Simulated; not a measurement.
# Co4B2, PBE: a self-consistent calculation at fixed positions

Program: an electronic-structure code (development build), plane waves with its own PAW datasets. The cell is a known structure type with other elements put in, then strained and with its atoms displaced. It was generated, and needn't be a real material.

## Input

Lengths are in Å, energies in eV and positions fractional. Keys for the starting density, mixing and convergence are left out.

```yaml
crystal:
  lattice:
    - [2.899834, -0.064099, 0.000191]
    - [-0.098386, 4.425995, 0.050025]
    - [0.000288, 0.049172, 4.432977]
  atoms:
    - { symbol: Co, position: [0.030698, 0.343787, 0.266667] }
    - { symbol: Co, position: [0.491292, 0.09994, 0.762225] }
    - { symbol: Co, position: [0.969415, 0.660575, 0.67471] }
    - { symbol: Co, position: [0.56702, 0.857572, 0.23918] }
    - { symbol: B, position: [0.980016, 0.003621, 0.989286] }
    - { symbol: B, position: [0.459896, 0.528398, 0.488039] }
kpoints:
  mp_grid: { grid: [6, 4, 4], shift: [0.5, 0.5, 0.0] }
magnetization:
  spin_polarized: false
scf:
  occupations: { method: fermi_dirac }
  lower_state_search: "off"
hamiltonian:
  pseudopotentials: { kind: paw }
  xc: pbe
basis:
  ecutwfc: 420
```

## Result

- Free energy: -20814.4247 eV per cell, -3469.0708 eV per atom (its zero depends on the PAW datasets)
- Energy extrapolated to zero smearing: -20814.2801 eV per cell
- Valence electrons: 74
- k-points at the start of the run: 48
- Spin: not polarised

Electrons near each atom are the smooth valence density's integral over a sphere (radii in Å: Co 1.39, B 1.15). The spheres may overlap, only waves up to 11 Å⁻¹ are summed, and the values aren't ionic charges.

| Atom | Electrons |
|---|---|
| Co 1 | 17.31 |
| Co 2 | 17.43 |
| Co 3 | 17.64 |
| Co 4 | 17.63 |
| B 5 | 4.00 |
| B 6 | 4.19 |

Long-wave Fourier components of the smooth valence density, as the integral over the cell of the density times exp(-iG·r), in electrons:

| h k l | d, Å | Re | Im |
|---|---|---|---|
| 0 0 1 | 4.432 | -6.10 | -1.56 |
| 0 1 0 | 4.422 | 5.10 | 3.39 |
| 0 1 1 | 3.166 | 5.60 | -0.50 |
| 0 1 -1 | 3.096 | 11.0 | -7.64 |
| 1 0 0 | 2.898 | 0.67 | 4.22 |
| 1 -1 0 | 2.474 | -18.0 | 4.34 |
| 1 0 1 | 2.426 | -4.76 | -2.02 |
| 1 0 -1 | 2.424 | -6.97 | 1.87 |
| 1 1 0 | 2.376 | -32.3 | 1.34 |
| 0 0 2 | 2.216 | -35.2 | -5.81 |
| 0 2 0 | 2.211 | -5.89 | 0.16 |
| 1 -1 -1 | 2.171 | -32.8 | 8.07 |
| 1 -1 1 | 2.150 | 35.3 | -1.38 |
| 1 1 1 | 2.105 | -20.7 | -1.00 |

This state isn't known to be the ground state. Spin polarisation was switched off, and a magnetic state may lie much lower.
